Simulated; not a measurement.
# Pb2As2Cr6, r2SCAN: a self-consistent calculation at fixed positions

Program: an electronic-structure code (development build), plane waves with its own PAW datasets. The cell is a known structure type with other elements put in, at an estimated volume. It was generated, and needn't be a real material.

## Input

Lengths are in Å, energies in eV and positions fractional. Keys for the starting density, mixing and convergence are left out.

```yaml
crystal:
  lattice:
    - [0.0, 5.927623, 0.0]
    - [5.927623, 0.0, 0.0]
    - [2.963811, 2.963811, -4.460094]
  atoms:
    - { symbol: Pb, position: [0.0, 0.0, 0.0] }
    - { symbol: Pb, position: [0.5, 0.5, 0.0] }
    - { symbol: As, position: [0.75, 0.25, 0.5] }
    - { symbol: As, position: [0.25, 0.75, 0.5] }
    - { symbol: Cr, position: [0.685, 0.185, 0.0] }
    - { symbol: Cr, position: [0.185, 0.315, 0.0] }
    - { symbol: Cr, position: [0.315, 0.815, 0.0] }
    - { symbol: Cr, position: [0.815, 0.685, 0.0] }
    - { symbol: Cr, position: [0.25, 0.25, 0.5] }
    - { symbol: Cr, position: [0.75, 0.75, 0.5] }
kpoints:
  mp_grid: { grid: [4, 4, 4], shift: [0.0, 0.0, 0.5] }
magnetization:
  spin_polarized: false
scf:
  occupations: { method: fermi_dirac, width: 0.1046 }
  lower_state_search: "off"
hamiltonian:
  pseudopotentials: { kind: paw }
  xc: r2scan
basis:
  ecutwfc: 500
```

## Result

- Free energy: -53837.4933 eV per cell, -5383.7493 eV per atom (its zero depends on the PAW datasets)
- Energy extrapolated to zero smearing: -53837.1819 eV per cell
- Valence electrons: 142
- k-points at the start of the run: 11
- Spin: not polarised

Electrons near each atom are the smooth valence density's integral over a sphere (radii in Å: Pb 1.40, As 1.40, Cr 1.40). The spheres may overlap, only waves up to 11 Å⁻¹ are summed, and the values aren't ionic charges.

| Atom | Electrons |
|---|---|
| Pb 1 | 13.79 |
| Pb 2 | 13.79 |
| As 3 | 13.97 |
| As 4 | 13.97 |
| Cr 5 | 14.06 |
| Cr 6 | 14.06 |
| Cr 7 | 14.06 |
| Cr 8 | 14.06 |
| Cr 9 | 13.78 |
| Cr 10 | 13.78 |

Long-wave Fourier components of the smooth valence density, as its integral over the cell times exp(-iG·r), in electrons:

| h k l | d, Å | Re | Im |
|---|---|---|---|
| 0 0 1 | 4.460 | 19.1 | 0.00 |
| 1 -1 0 | 4.191 | 11.2 | 0.00 |
| 1 1 1 | 4.191 | 11.2 | 0.00 |
| 1 -1 1 | 3.054 | 10.6 | 0.00 |
| 1 -1 -1 | 3.054 | 10.6 | 0.00 |
| 1 1 0 | 3.054 | 10.6 | 0.00 |
| 1 1 2 | 3.054 | 10.6 | 0.00 |
| 0 2 1 | 2.964 | 27.9 | 0.00 |
| 2 0 1 | 2.964 | 27.9 | 0.00 |
| 1 2 1 | 2.541 | 22.3 | 0.00 |
| 1 -2 0 | 2.541 | -22.3 | 0.00 |
| 1 -2 -1 | 2.541 | -22.3 | 0.00 |
| 2 1 1 | 2.541 | -22.3 | 0.00 |
| 2 -1 0 | 2.541 | 22.3 | 0.00 |

This state isn't known to be the ground state.
